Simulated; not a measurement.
# InNSc3, a composed functional: a self-consistent calculation at fixed positions

Program: an electronic-structure code (development build), plane waves with its own PAW datasets. The cell is disordered. It was generated, and needn't be a real material.

## Input

Lengths are in Å, energies in eV and positions fractional. Keys for the starting density, mixing and convergence are left out.

```yaml
crystal:
  lattice:
    - [5.091205, 0.437584, 0.002201]
    - [-0.061016, 3.991226, 1.924511]
    - [-0.35349, 0.144649, 4.645471]
  atoms:
    - { symbol: In, position: [0.428646, 0.734602, 0.360544] }
    - { symbol: "N", position: [0.620064, 0.977344, 0.744241] }
    - { symbol: Sc, position: [0.226813, 0.5066, 0.945363] }
    - { symbol: Sc, position: [0.036956, 0.192036, 0.557755] }
    - { symbol: Sc, position: [0.729598, 0.324701, 0.968472] }
kpoints:
  mp_grid: { grid: [4, 5, 5], shift: [0.0, 0.0, 0.0] }
magnetization:
  spin_polarized: false
scf:
  occupations: { method: fermi_dirac }
  lower_state_search: "off"
hamiltonian:
  pseudopotentials: { kind: paw }
  xc: { exchange: r2scan, correlation: pbe }
basis:
  ecutwfc: 500
```

## Result

- Free energy: -12414.2791 eV per cell, -2482.8558 eV per atom (its zero depends on the PAW datasets)
- Energy extrapolated to zero smearing: -12414.1960 eV per cell
- Valence electrons: 51
- k-points at the start of the run: 51
- Spin: not polarised

Electrons near each atom are the smooth valence density's integral over a sphere (radii in Å: In 1.40, N 1.02, Sc 1.40). The spheres may overlap, only waves up to 11 Å⁻¹ are summed, and the values aren't ionic charges.

| Atom | Electrons |
|---|---|
| In 1 | 11.63 |
| N 2 | 4.57 |
| Sc 3 | 9.89 |
| Sc 4 | 9.64 |
| Sc 5 | 9.77 |

Long-wave Fourier components of the smooth valence density, as its integral over the cell times exp(-iG·r), in electrons:

| h k l | d, Å | Re | Im |
|---|---|---|---|
| 1 0 0 | 5.066 | -3.94 | -3.51 |
| 0 0 1 | 4.107 | 1.65 | 3.84 |
| 0 1 0 | 3.907 | -5.40 | -4.01 |
| 0 1 1 | 3.881 | -2.40 | -3.35 |
| 1 0 -1 | 3.386 | 2.66 | -1.56 |
| 1 1 0 | 3.272 | 7.66 | -7.07 |
| 1 1 1 | 3.081 | -4.60 | 9.30 |
| 1 -1 -1 | 3.080 | -7.35 | -6.90 |
| 1 0 1 | 3.025 | -4.80 | 8.70 |
| 1 -1 0 | 2.942 | -7.48 | 17.4 |
| 2 0 0 | 2.533 | -1.14 | -3.22 |
| 0 1 -1 | 2.336 | -14.8 | -5.16 |
| 0 1 2 | 2.320 | -14.0 | -14.5 |
| 2 0 -1 | 2.276 | -22.4 | 0.31 |

This state isn't known to be the ground state.
